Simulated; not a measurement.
# Pb3Ce, PBE: a self-consistent calculation at fixed positions

Program: an electronic-structure code (development build), plane waves with its own PAW datasets. The cell is strained, with displaced atoms. It was generated, and needn't be a real material.

## Input

Lengths are in Å, energies in eV and positions fractional. Keys for the starting density, mixing and convergence are left out.

```yaml
crystal:
  lattice:
    - [4.938453, 0.023447, 0.035675]
    - [0.023447, 4.814239, 0.007899]
    - [0.035675, 0.007899, 4.926846]
  atoms:
    - { symbol: Pb, position: [0.058071, 0.430589, 0.50571] }
    - { symbol: Pb, position: [0.490782, 0.99854, 0.506883] }
    - { symbol: Pb, position: [0.503359, 0.560783, 0.974076] }
    - { symbol: Ce, position: [0.002288, 0.994506, 0.95943] }
kpoints:
  mp_grid: { grid: [4, 4, 4], shift: [0.5, 0.5, 0.5] }
magnetization:
  spin_polarized: false
scf:
  occupations: { method: fermi_dirac }
  lower_state_search: "off"
hamiltonian:
  pseudopotentials: { kind: paw }
  xc: pbe
basis:
  ecutwfc: 420
```

## Result

- Free energy: -42295.6395 eV per cell, -10573.9099 eV per atom (its zero depends on the PAW datasets)
- Energy extrapolated to zero smearing: -42295.5109 eV per cell
- Valence electrons: 54
- k-points at the start of the run: 32
- Spin: not polarised

Electrons near each atom are the smooth valence density's integral over a sphere (radii in Å: Pb 1.40, Ce 1.40). The spheres may overlap, only waves up to 11 Å⁻¹ are summed, and the values aren't ionic charges.

| Atom | Electrons |
|---|---|
| Pb 1 | 12.10 |
| Pb 2 | 12.10 |
| Pb 3 | 12.08 |
| Ce 4 | 9.36 |

Long-wave Fourier components of the smooth valence density, as its integral over the cell times exp(-iG·r), in electrons:

| h k l | d, Å | Re | Im |
|---|---|---|---|
| 1 0 0 | 4.938 | -3.39 | -4.36 |
| 0 0 1 | 4.926 | -3.10 | 4.66 |
| 0 1 0 | 4.814 | -0.97 | -0.15 |
| 1 0 1 | 3.513 | -2.34 | 3.67 |
| 1 1 0 | 3.464 | -3.62 | -4.45 |
| 1 0 -1 | 3.463 | -2.64 | 3.64 |
| 0 1 1 | 3.449 | -3.67 | 7.11 |
| 0 1 -1 | 3.438 | -2.83 | 6.58 |
| 1 -1 0 | 3.431 | -0.97 | 8.40 |
| 1 1 1 | 2.850 | 25.0 | -0.12 |
| 1 -1 1 | 2.826 | 21.7 | -0.81 |
| 1 1 -1 | 2.817 | 23.6 | -3.19 |
| 1 -1 -1 | 2.805 | 22.5 | -4.04 |
| 2 0 0 | 2.469 | 19.2 | -3.64 |

This state isn't known to be the ground state.
